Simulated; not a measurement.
# Ba2BiSbB6, r2SCAN: a self-consistent calculation at fixed positions

Program: an electronic-structure code (development build), plane waves with its own PAW datasets. The cell is a known structure type with other elements put in, at an estimated volume. It was generated, and needn't be a real material.

## Input

Lengths are in Å, energies in eV and positions fractional. Keys for the starting density, mixing and convergence are left out.

```yaml
crystal:
  lattice:
    - [-4.202896, 4.202915, 0.0]
    - [4.202896, 0.0, 4.202915]
    - [4.202896, 4.202915, 0.0]
  atoms:
    - { symbol: Ba, position: [0.25, 0.5, 0.25] }
    - { symbol: Ba, position: [0.75, 0.5, 0.75] }
    - { symbol: Bi, position: [0.0, 0.0, 0.0] }
    - { symbol: Sb, position: [0.5, 0.0, 0.5] }
    - { symbol: B, position: [0.73129, 0.0, 0.26871] }
    - { symbol: B, position: [0.26871, 0.0, 0.26871] }
    - { symbol: B, position: [0.26871, 0.0, 0.73129] }
    - { symbol: B, position: [0.73129, 0.0, 0.73129] }
    - { symbol: B, position: [0.26871, 0.53742, 0.73129] }
    - { symbol: B, position: [0.73129, 0.46258, 0.26871] }
kpoints:
  mp_grid: { grid: [4, 4, 4], shift: [0.0, 0.0, 0.0] }
magnetization:
  spin_polarized: false
scf:
  occupations: { method: fermi_dirac }
  lower_state_search: "off"
hamiltonian:
  pseudopotentials: { kind: paw }
  xc: r2scan
basis:
  ecutwfc: 500
```

## Result

- Free energy: -31755.7646 eV per cell, -3175.5765 eV per atom (its zero depends on the PAW datasets)
- Energy extrapolated to zero smearing: -31755.7032 eV per cell
- Valence electrons: 68
- k-points at the start of the run: 8
- Spin: not polarised

Electrons near each atom are the smooth valence density's integral over a sphere (radii in Å: Ba 1.40, Bi 1.40, Sb 1.40, B 1.15). The spheres may overlap, only waves up to 11 Å⁻¹ are summed, and the values aren't ionic charges.

| Atom | Electrons |
|---|---|
| Ba 1 | 7.57 |
| Ba 2 | 7.57 |
| Bi 3 | 13.37 |
| Sb 4 | 14.79 |
| B 5 | 2.89 |
| B 6 | 2.89 |
| B 7 | 2.89 |
| B 8 | 2.89 |
| B 9 | 2.89 |
| B 10 | 2.89 |

Long-wave Fourier components of the smooth valence density, as its integral over the cell times exp(-iG·r), in electrons:

| h k l | d, Å | Re | Im |
|---|---|---|---|
| 0 0 1 | 4.853 | -2.12 | 0.00 |
| 0 1 1 | 4.853 | -2.12 | 0.00 |
| 1 0 0 | 4.853 | -2.12 | 0.00 |
| 1 -1 0 | 4.853 | -2.12 | 0.00 |
| 0 1 0 | 4.203 | 14.5 | 0.00 |
| 1 0 1 | 4.203 | 14.5 | 0.00 |
| 1 -1 -1 | 4.203 | 14.5 | 0.00 |
| 0 1 2 | 2.972 | 20.7 | 0.00 |
| 1 0 -1 | 2.972 | 20.7 | 0.00 |
| 1 -1 1 | 2.972 | 20.7 | 0.00 |
| 2 -1 0 | 2.972 | 20.7 | 0.00 |
| 1 1 1 | 2.972 | 20.7 | 0.00 |
| 1 -2 -1 | 2.972 | 20.7 | 0.00 |
| 0 1 -1 | 2.534 | -0.93 | 0.00 |

This state isn't known to be the ground state.
